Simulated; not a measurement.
# Te2N2Ca4, PBE: a self-consistent calculation at fixed positions

Program: an electronic-structure code (development build), plane waves with its own PAW datasets. The cell is a known structure type with other elements put in, then strained and with its atoms displaced. It was generated, and needn't be a real material.

## Input

Lengths are in Å, energies in eV and positions fractional. Keys for the starting density, mixing and convergence are left out.

```yaml
crystal:
  lattice:
    - [1.83411, 3.191287, -0.012592]
    - [-1.979874, 3.275444, -0.025387]
    - [0.073203, -0.125451, 21.140559]
  atoms:
    - { symbol: Te, position: [0.349754, 0.286988, 0.750462] }
    - { symbol: Te, position: [0.669666, 0.670865, 0.249952] }
    - { symbol: "N", position: [0.000744, 0.98233, 0.997454] }
    - { symbol: "N", position: [0.024343, 0.977953, 0.493862] }
    - { symbol: Ca, position: [0.30624, 0.339147, 0.086688] }
    - { symbol: Ca, position: [0.658942, 0.678922, 0.580952] }
    - { symbol: Ca, position: [0.359478, 0.321778, 0.415742] }
    - { symbol: Ca, position: [0.693176, 0.634253, 0.916978] }
kpoints:
  mp_grid: { grid: [6, 5, 1], shift: [0.5, 0.0, 0.0] }
magnetization:
  spin_polarized: false
scf:
  occupations: { method: fermi_dirac }
  lower_state_search: "off"
hamiltonian:
  pseudopotentials: { kind: paw }
  xc: pbe
basis:
  ecutwfc: 420
```

## Result

- Free energy: -21996.2919 eV per cell, -2749.5365 eV per atom (its zero depends on the PAW datasets)
- Energy extrapolated to zero smearing: -21996.1971 eV per cell
- Valence electrons: 82
- k-points at the start of the run: 15
- Spin: not polarised

Electrons near each atom are the smooth valence density's integral over a sphere (radii in Å: Te 1.40, N 1.02, Ca 1.40). The spheres may overlap, only waves up to 11 Å⁻¹ are summed, and the values aren't ionic charges.

| Atom | Electrons |
|---|---|
| Te 1 | 13.87 |
| Te 2 | 13.88 |
| N 3 | 4.43 |
| N 4 | 4.45 |
| Ca 5 | 8.29 |
| Ca 6 | 8.30 |
| Ca 7 | 8.33 |
| Ca 8 | 8.32 |

Long-wave Fourier components of the smooth valence density, as its integral over the cell times exp(-iG·r), in electrons:

| h k l | d, Å | Re | Im |
|---|---|---|---|
| 0 0 1 | 21.139 | -0.09 | -0.48 |
| 0 0 2 | 10.570 | -2.05 | 0.62 |
| 0 0 3 | 7.046 | -0.85 | -0.33 |
| 0 0 4 | 5.285 | 20.4 | 1.00 |
| 0 0 5 | 4.228 | -0.23 | 0.82 |
| 0 0 6 | 3.523 | -38.2 | 1.54 |
| 0 1 0 | 3.349 | -12.2 | -0.61 |
| 0 1 -1 | 3.313 | -10.2 | -2.78 |
| 0 1 1 | 3.301 | 6.79 | 1.49 |
| 1 1 0 | 3.231 | -16.5 | -0.72 |
| 1 0 0 | 3.220 | -14.4 | 0.47 |
| 0 1 -2 | 3.203 | 7.24 | 2.24 |
| 1 1 -1 | 3.199 | 4.99 | 0.66 |
| 1 1 1 | 3.188 | -6.34 | -1.30 |

This state isn't known to be the ground state.
